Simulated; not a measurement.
# Sm4Au6Sn4, r2SCAN: a self-consistent calculation at fixed positions

Program: an electronic-structure code (development build), plane waves with its own PAW datasets. The cell is a known structure type with other elements put in, at an estimated volume. It was generated, and needn't be a real material.

## Input

Lengths are in Å, energies in eV and positions fractional. Keys for the starting density, mixing and convergence are left out.

```yaml
crystal:
  lattice:
    - [4.95929846, 0.0, 0.0]
    - [-2.47964923, 4.29488316, 0.0]
    - [-2.47964923, 1.43162806, 16.25851001]
  atoms:
    - { symbol: Sm, position: [0.42303, 0.57697, 0.26909] }
    - { symbol: Sm, position: [0.57697, 0.42303, 0.73091] }
    - { symbol: Sm, position: [0.5, 0.5, 0.5] }
    - { symbol: Sm, position: [0.0, 0.0, 0.0] }
    - { symbol: Au, position: [0.06424, 0.93576, 0.19272] }
    - { symbol: Au, position: [0.93576, 0.06424, 0.80728] }
    - { symbol: Au, position: [0.20272, 0.79728, 0.60816] }
    - { symbol: Au, position: [0.79728, 0.20272, 0.39184] }
    - { symbol: Au, position: [0.35619, 0.64381, 0.06857] }
    - { symbol: Au, position: [0.64381, 0.35619, 0.93143] }
    - { symbol: Sn, position: [0.12563, 0.87437, 0.37689] }
    - { symbol: Sn, position: [0.87437, 0.12563, 0.62311] }
    - { symbol: Sn, position: [0.29116, 0.70884, 0.87348] }
    - { symbol: Sn, position: [0.70884, 0.29116, 0.12652] }
kpoints:
  mp_grid: { grid: [4, 4, 2], shift: [0.5, 0.5, 0.0] }
magnetization:
  spin_polarized: false
scf:
  occupations: { method: fermi_dirac }
  lower_state_search: standard
hamiltonian:
  pseudopotentials: { kind: paw }
  xc: r2scan
basis:
  ecutwfc: 500
```

## Result

- Free energy: -136159.1017 eV per cell, -9725.6501 eV per atom (its zero depends on the PAW datasets)
- Energy extrapolated to zero smearing: -136158.8226 eV per cell
- Valence electrons: 234
- k-points at the start of the run: 12
- Spin: not polarised

Electrons near each atom are the smooth valence density's integral over a sphere (radii in Å: Sm 1.40, Au 1.40, Sn 1.40). The spheres may overlap, only waves up to 11 Å⁻¹ are summed, and the values aren't ionic charges.

| Atom | Electrons |
|---|---|
| Sm 1 | 13.64 |
| Sm 2 | 13.64 |
| Sm 3 | 13.61 |
| Sm 4 | 13.70 |
| Au 5 | 17.87 |
| Au 6 | 17.87 |
| Au 7 | 17.84 |
| Au 8 | 17.84 |
| Au 9 | 17.87 |
| Au 10 | 17.87 |
| Sn 11 | 12.28 |
| Sn 12 | 12.28 |
| Sn 13 | 12.16 |
| Sn 14 | 12.16 |

Long-wave Fourier components of the smooth valence density, as its integral over the cell times exp(-iG·r), in electrons:

| h k l | d, Å | Re | Im |
|---|---|---|---|
| 0 0 1 | 16.259 | 13.9 | 0.00 |
| 0 0 2 | 8.129 | 4.82 | 0.00 |
| 0 0 3 | 5.420 | 2.93 | 0.00 |
| 0 1 0 | 4.278 | 7.05 | 0.00 |
| 1 0 0 | 4.278 | 7.05 | 0.00 |
| 1 -1 -1 | 4.278 | 7.05 | 0.00 |
| 0 1 1 | 4.230 | 6.14 | 0.00 |
| 1 0 -1 | 4.230 | 6.14 | 0.00 |
| 1 -1 0 | 4.230 | 6.15 | 0.00 |
| 0 0 4 | 4.065 | -25.9 | 0.00 |
| 1 0 1 | 4.051 | -12.1 | 0.00 |
| 1 -1 -2 | 4.051 | -12.1 | 0.00 |
| 0 1 -1 | 4.051 | -12.1 | 0.00 |
| 0 1 2 | 3.931 | 4.79 | 0.00 |

This state isn't known to be the ground state.
